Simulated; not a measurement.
# Na3OBrF3RbCa, a composed functional: a self-consistent calculation at fixed positions

Program: an electronic-structure code (development build), plane waves with its own PAW datasets. The cell is a stack of two films. It was generated, and needn't be a real material.

## Input

Lengths are in Å, energies in eV and positions fractional. Keys for the starting density, mixing and convergence are left out.

```yaml
crystal:
  lattice:
    - [4.518131, 0.046852, -0.042563]
    - [-0.046852, -4.553992, -0.028554]
    - [-0.089904, 0.060313, 9.923196]
  atoms:
    - { symbol: Na, position: [0.538068, 0.378687, 0.121883] }
    - { symbol: Na, position: [0.028632, 0.880982, 0.122233] }
    - { symbol: Na, position: [0.029282, 0.391952, 0.36246] }
    - { symbol: O, position: [0.05343, 0.398187, 0.125808] }
    - { symbol: Br, position: [0.516975, 0.890932, 0.376162] }
    - { symbol: F, position: [0.17043, 0.760201, 0.868334] }
    - { symbol: F, position: [0.676835, 0.213843, 0.864391] }
    - { symbol: F, position: [0.165713, 0.263952, 0.63187] }
    - { symbol: Rb, position: [0.70179, 0.758032, 0.625332] }
    - { symbol: Ca, position: [0.17486, 0.24661, 0.860335] }
kpoints:
  mp_grid: { grid: [4, 4, 2], shift: [0.5, 0.0, 0.5] }
magnetization:
  spin_polarized: false
scf:
  occupations: { method: fermi_dirac, width: 0.0103 }
  lower_state_search: "off"
hamiltonian:
  pseudopotentials: { kind: paw }
  xc:
    exchange: { pbe: { weight: 1.0, kappa: 0.451, mu: 0.2798 } }
    correlation: pbesol
total_charge: 2
basis:
  ecutwfc: 420
```

## Result

- Free energy: -15418.7012 eV per cell, -1541.8701 eV per atom (its zero depends on the PAW datasets)
- Energy extrapolated to zero smearing: -15418.6951 eV per cell
- Valence electrons: 78
- k-points at the start of the run: 16
- Spin: not polarised

Electrons near each atom are the smooth valence density's integral over a sphere (radii in Å: Na 1.40, O 0.95, Br 1.40, F 0.96, Rb 1.40, Ca 1.40). The spheres may overlap, only waves up to 11 Å⁻¹ are summed, and the values aren't ionic charges.

| Atom | Electrons |
|---|---|
| Na 1 | 8.31 |
| Na 2 | 8.30 |
| Na 3 | 8.17 |
| O 4 | 5.38 |
| Br 5 | 5.87 |
| F 6 | 6.59 |
| F 7 | 6.60 |
| F 8 | 6.53 |
| Rb 9 | 7.43 |
| Ca 10 | 8.50 |

Long-wave Fourier components of the smooth valence density, as its integral over the cell times exp(-iG·r), in electrons:

| h k l | d, Å | Re | Im |
|---|---|---|---|
| 0 0 1 | 9.921 | 11.0 | 1.26 |
| 0 0 2 | 4.961 | -4.08 | -0.76 |
| 0 1 0 | 4.553 | -4.78 | -12.5 |
| 1 0 0 | 4.517 | 12.9 | -8.29 |
| 0 1 -1 | 4.158 | -2.16 | -11.5 |
| 1 0 -1 | 4.140 | 0.23 | -2.09 |
| 0 1 1 | 4.118 | 1.82 | 0.99 |
| 1 0 1 | 4.082 | 6.20 | -6.95 |
| 0 1 -2 | 3.376 | -3.30 | -0.64 |
| 1 0 -2 | 3.371 | -6.36 | 1.25 |
| 0 1 2 | 3.333 | 4.70 | 5.73 |
| 1 0 2 | 3.309 | 2.62 | 1.52 |
| 0 0 3 | 3.307 | -11.2 | -2.93 |
| 1 -1 0 | 3.240 | 2.46 | 3.20 |

This state isn't known to be the ground state.
